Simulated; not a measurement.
# W6B6Co2, PBE: a self-consistent calculation at fixed positions

Program: an electronic-structure code (development build), plane waves with its own PAW datasets. The cell is strained, with displaced atoms. It was generated, and needn't be a real material.

## Input

Lengths are in Å, energies in eV and positions fractional. Keys for the starting density, mixing and convergence are left out.

```yaml
crystal:
  lattice:
    - [3.051301, -0.019182, 0.008376]
    - [1.551107, -4.109096, 0.012809]
    - [-0.028318, 0.021962, -10.430466]
  atoms:
    - { symbol: W, position: [0.233963, 0.588083, 0.902273] }
    - { symbol: W, position: [0.816951, 0.412937, 0.403927] }
    - { symbol: W, position: [0.790059, 0.445738, 0.123588] }
    - { symbol: W, position: [0.200259, 0.593524, 0.612074] }
    - { symbol: B, position: [0.949162, 0.149608, 0.90551] }
    - { symbol: B, position: [0.153966, 0.82456, 0.397202] }
    - { symbol: B, position: [0.121522, 0.818317, 0.12196] }
    - { symbol: B, position: [0.810258, 0.190649, 0.619915] }
    - { symbol: W, position: [0.496801, 0.994591, 0.758267] }
    - { symbol: W, position: [0.499258, 0.003515, 0.260061] }
    - { symbol: B, position: [0.804472, 0.422072, 0.742212] }
    - { symbol: B, position: [0.181686, 0.58092, 0.257278] }
    - { symbol: Co, position: [0.505538, 0.985848, 0.999465] }
    - { symbol: Co, position: [0.50614, 0.014145, 0.48563] }
kpoints:
  mp_grid: { grid: [6, 5, 2], shift: [0.0, 0.5, 0.0] }
magnetization:
  spin_polarized: false
scf:
  occupations: { method: fermi_dirac }
  lower_state_search: "off"
hamiltonian:
  pseudopotentials: { kind: paw }
  xc: pbe
basis:
  ecutwfc: 420
```

## Result

- Free energy: -73497.8058 eV per cell, -5249.8433 eV per atom (its zero depends on the PAW datasets)
- Energy extrapolated to zero smearing: -73497.7218 eV per cell
- Valence electrons: 136
- k-points at the start of the run: 32
- Spin: not polarised

Electrons near each atom are the smooth valence density's integral over a sphere (radii in Å: W 1.40, B 1.15, Co 1.39). The spheres may overlap, only waves up to 11 Å⁻¹ are summed, and the values aren't ionic charges.

| Atom | Electrons |
|---|---|
| W 1 | 13.05 |
| W 2 | 13.26 |
| W 3 | 13.24 |
| W 4 | 13.19 |
| B 5 | 3.57 |
| B 6 | 3.86 |
| B 7 | 3.70 |
| B 8 | 3.76 |
| W 9 | 13.27 |
| W 10 | 13.42 |
| B 11 | 3.74 |
| B 12 | 3.92 |
| Co 13 | 18.21 |
| Co 14 | 18.37 |

Long-wave Fourier components of the smooth valence density, as its integral over the cell times exp(-iG·r), in electrons:

| h k l | d, Å | Re | Im |
|---|---|---|---|
| 0 0 1 | 10.430 | -1.01 | -2.17 |
| 0 0 2 | 5.215 | 15.0 | 3.91 |
| 0 1 0 | 4.099 | 14.3 | 2.51 |
| 0 1 -1 | 3.821 | 5.77 | 4.40 |
| 0 1 1 | 3.810 | -5.48 | 4.18 |
| 0 0 3 | 3.477 | -0.24 | -2.37 |
| 0 1 -2 | 3.229 | 6.05 | -5.66 |
| 0 1 2 | 3.216 | 9.02 | 6.38 |
| 1 1 0 | 2.871 | -26.9 | -0.39 |
| 1 0 0 | 2.848 | -26.8 | -0.06 |
| 1 1 -1 | 2.773 | 12.6 | -4.95 |
| 1 1 1 | 2.764 | -11.7 | 1.08 |
| 1 0 -1 | 2.750 | -12.7 | -1.24 |
| 1 0 1 | 2.745 | 10.0 | -1.55 |

This state isn't known to be the ground state.
